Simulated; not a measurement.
# Ni3Li2Sn2, PBE: a self-consistent calculation at fixed positions

Program: an electronic-structure code (development build), plane waves with its own PAW datasets. The cell is a crystal's, with a point defect. It was generated, and needn't be a real material.

## Input

Lengths are in Å, energies in eV and positions fractional. Keys for the starting density, mixing and convergence are left out.

```yaml
crystal:
  lattice:
    - [-2.964402, 5.878177, 2.849993]
    - [3.040849, 0.007171, 2.912098]
    - [3.00905, 2.941928, 0.038969]
  atoms:
    - { symbol: Ni, position: [0.634226, 0.872802, 0.243076] }
    - { symbol: Ni, position: [0.394914, 0.13398, 0.70922] }
    - { symbol: Ni, position: [0.894917, 0.621023, 0.750025] }
    - { symbol: Li, position: [0.241128, 0.815269, 0.420184] }
    - { symbol: Li, position: [0.739227, 0.233684, 0.507657] }
    - { symbol: Sn, position: [0.034058, 0.00191, 0.028153] }
    - { symbol: Sn, position: [0.489872, 0.491995, 0.02442] }
kpoints:
  mp_grid: { grid: [3, 5, 5], shift: [0.0, 0.0, 0.0] }
magnetization:
  spin_polarized: false
scf:
  occupations: { method: fermi_dirac }
  lower_state_search: "off"
hamiltonian:
  pseudopotentials: { kind: paw }
  xc: pbe
basis:
  ecutwfc: 420
```

## Result

- Free energy: -29977.9360 eV per cell, -4282.5623 eV per atom (its zero depends on the PAW datasets)
- Energy extrapolated to zero smearing: -29977.8876 eV per cell
- Valence electrons: 88
- k-points at the start of the run: 38
- Spin: not polarised

Electrons near each atom are the smooth valence density's integral over a sphere (radii in Å: Ni 1.38, Li 1.40, Sn 1.40). The spheres may overlap, only waves up to 11 Å⁻¹ are summed, and the values aren't ionic charges.

| Atom | Electrons |
|---|---|
| Ni 1 | 17.65 |
| Ni 2 | 17.94 |
| Ni 3 | 17.67 |
| Li 4 | 3.26 |
| Li 5 | 3.24 |
| Sn 6 | 12.45 |
| Sn 7 | 12.63 |

Long-wave Fourier components of the smooth valence density, as its integral over the cell times exp(-iG·r), in electrons:

| h k l | d, Å | Re | Im |
|---|---|---|---|
| 1 0 0 | 6.735 | -11.5 | 9.23 |
| 0 1 1 | 3.630 | 9.00 | -9.00 |
| 1 0 1 | 3.536 | 11.4 | 9.83 |
| 0 1 0 | 3.508 | 10.4 | 8.89 |
| 1 1 1 | 3.426 | 13.0 | -18.8 |
| 1 -1 0 | 3.415 | 11.9 | -16.9 |
| 2 0 0 | 3.368 | 18.5 | 10.5 |
| 0 0 1 | 3.366 | 10.8 | 10.1 |
| 1 -1 -1 | 3.005 | -20.0 | 9.12 |
| 2 0 1 | 2.939 | -22.1 | 0.70 |
| 1 1 0 | 2.877 | -20.7 | 3.16 |
| 2 -1 0 | 2.728 | -12.7 | -12.3 |
| 2 1 1 | 2.687 | -12.8 | -14.4 |
| 1 0 -1 | 2.667 | -6.00 | -8.46 |

This state isn't known to be the ground state.
